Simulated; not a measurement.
# Zn6I2S2Y4Si4Al4, a composed functional: a self-consistent calculation at fixed positions

Program: an electronic-structure code (development build), plane waves with its own PAW datasets. The cell is a stack of two films. It was generated, and needn't be a real material.

## Input

Lengths are in Å, energies in eV and positions fractional. Keys for the starting density, mixing and convergence are left out.

```yaml
crystal:
  lattice:
    - [6.040412, -0.034737, -0.111778]
    - [-0.029731, 5.349094, 0.048756]
    - [-0.269926, 0.137561, 14.652695]
  atoms:
    - { symbol: Zn, position: [0.152282, 0.093708, 0.043924] }
    - { symbol: Zn, position: [0.65253, 0.074495, 0.265637] }
    - { symbol: Zn, position: [0.962344, 0.470781, 0.175742] }
    - { symbol: Zn, position: [0.462099, 0.472005, 0.398107] }
    - { symbol: Zn, position: [0.523729, 0.595092, 0.153288] }
    - { symbol: Zn, position: [0.016438, 0.584788, 0.376007] }
    - { symbol: I, position: [0.711257, 0.069802, 0.060573] }
    - { symbol: I, position: [0.204494, 0.068108, 0.282302] }
    - { symbol: S, position: [0.207726, 0.612878, 0.077881] }
    - { symbol: S, position: [0.716523, 0.605119, 0.296229] }
    - { symbol: "Y", position: [0.21411, 0.888613, 0.572183] }
    - { symbol: "Y", position: [0.480467, 0.884335, 0.826229] }
    - { symbol: "Y", position: [0.545948, 0.390743, 0.67367] }
    - { symbol: "Y", position: [0.800607, 0.387849, 0.928034] }
    - { symbol: Si, position: [0.710686, 0.88922, 0.649605] }
    - { symbol: Si, position: [0.967737, 0.891825, 0.904596] }
    - { symbol: Si, position: [0.051581, 0.392985, 0.595779] }
    - { symbol: Si, position: [0.306967, 0.386944, 0.851916] }
    - { symbol: Al, position: [0.752425, 0.140845, 0.494391] }
    - { symbol: Al, position: [0.017802, 0.138682, 0.750155] }
    - { symbol: Al, position: [0.745864, 0.642995, 0.493422] }
    - { symbol: Al, position: [0.009445, 0.633936, 0.751092] }
kpoints:
  mp_grid: { grid: [3, 4, 2], shift: [0.5, 0.0, 0.0] }
magnetization:
  spin_polarized: false
scf:
  occupations: { method: cold, width: 0.0255 }
  lower_state_search: "off"
hamiltonian:
  pseudopotentials: { kind: paw }
  xc: { exchange: r2scan, correlation: pbesol }
basis:
  ecutwfc: 500
```

## Result

- Free energy: -57078.9829 eV per cell, -2594.4992 eV per atom (its zero depends on the PAW datasets)
- Energy extrapolated to zero smearing: -57078.9831 eV per cell
- Valence electrons: 190
- k-points at the start of the run: 14
- Spin: not polarised

Electrons near each atom are the smooth valence density's integral over a sphere (radii in Å: Zn 1.40, I 1.40, S 1.32, Y 1.40, Si 1.40, Al 1.40). The spheres may overlap, only waves up to 11 Å⁻¹ are summed, and the values aren't ionic charges.

| Atom | Electrons |
|---|---|
| Zn 1 | 11.12 |
| Zn 2 | 11.05 |
| Zn 3 | 11.26 |
| Zn 4 | 11.31 |
| Zn 5 | 11.34 |
| Zn 6 | 11.42 |
| I 7 | 15.27 |
| I 8 | 15.11 |
| S 9 | 5.44 |
| S 10 | 5.63 |
| Y 11 | 8.82 |
| Y 12 | 8.83 |
| Y 13 | 8.88 |
| Y 14 | 8.97 |
| Si 15 | 3.46 |
| Si 16 | 3.38 |
| Si 17 | 3.39 |
| Si 18 | 3.34 |
| Al 19 | 2.02 |
| Al 20 | 2.19 |
| Al 21 | 2.26 |
| Al 22 | 2.17 |

Long-wave Fourier components of the smooth valence density, as its integral over the cell times exp(-iG·r), in electrons:

| h k l | d, Å | Re | Im |
|---|---|---|---|
| 0 0 1 | 14.643 | 14.3 | -37.1 |
| 0 0 2 | 7.322 | -11.8 | -6.75 |
| 1 0 0 | 6.037 | -3.41 | 5.28 |
| 1 0 -1 | 5.655 | 2.85 | 20.1 |
| 1 0 1 | 5.510 | 4.69 | 6.16 |
| 0 1 0 | 5.348 | -2.15 | -8.88 |
| 0 1 1 | 5.053 | 10.7 | -6.52 |
| 0 1 -1 | 4.994 | 19.5 | -15.9 |
| 0 0 3 | 4.881 | 14.5 | -2.12 |
| 1 0 -2 | 4.744 | 8.64 | -0.42 |
| 1 0 2 | 4.576 | 14.3 | 0.28 |
| 0 1 2 | 4.357 | 0.01 | -8.74 |
| 0 1 -2 | 4.282 | 5.25 | 5.96 |
| 1 -1 0 | 4.025 | -6.81 | -6.60 |

This state isn't known to be the ground state.
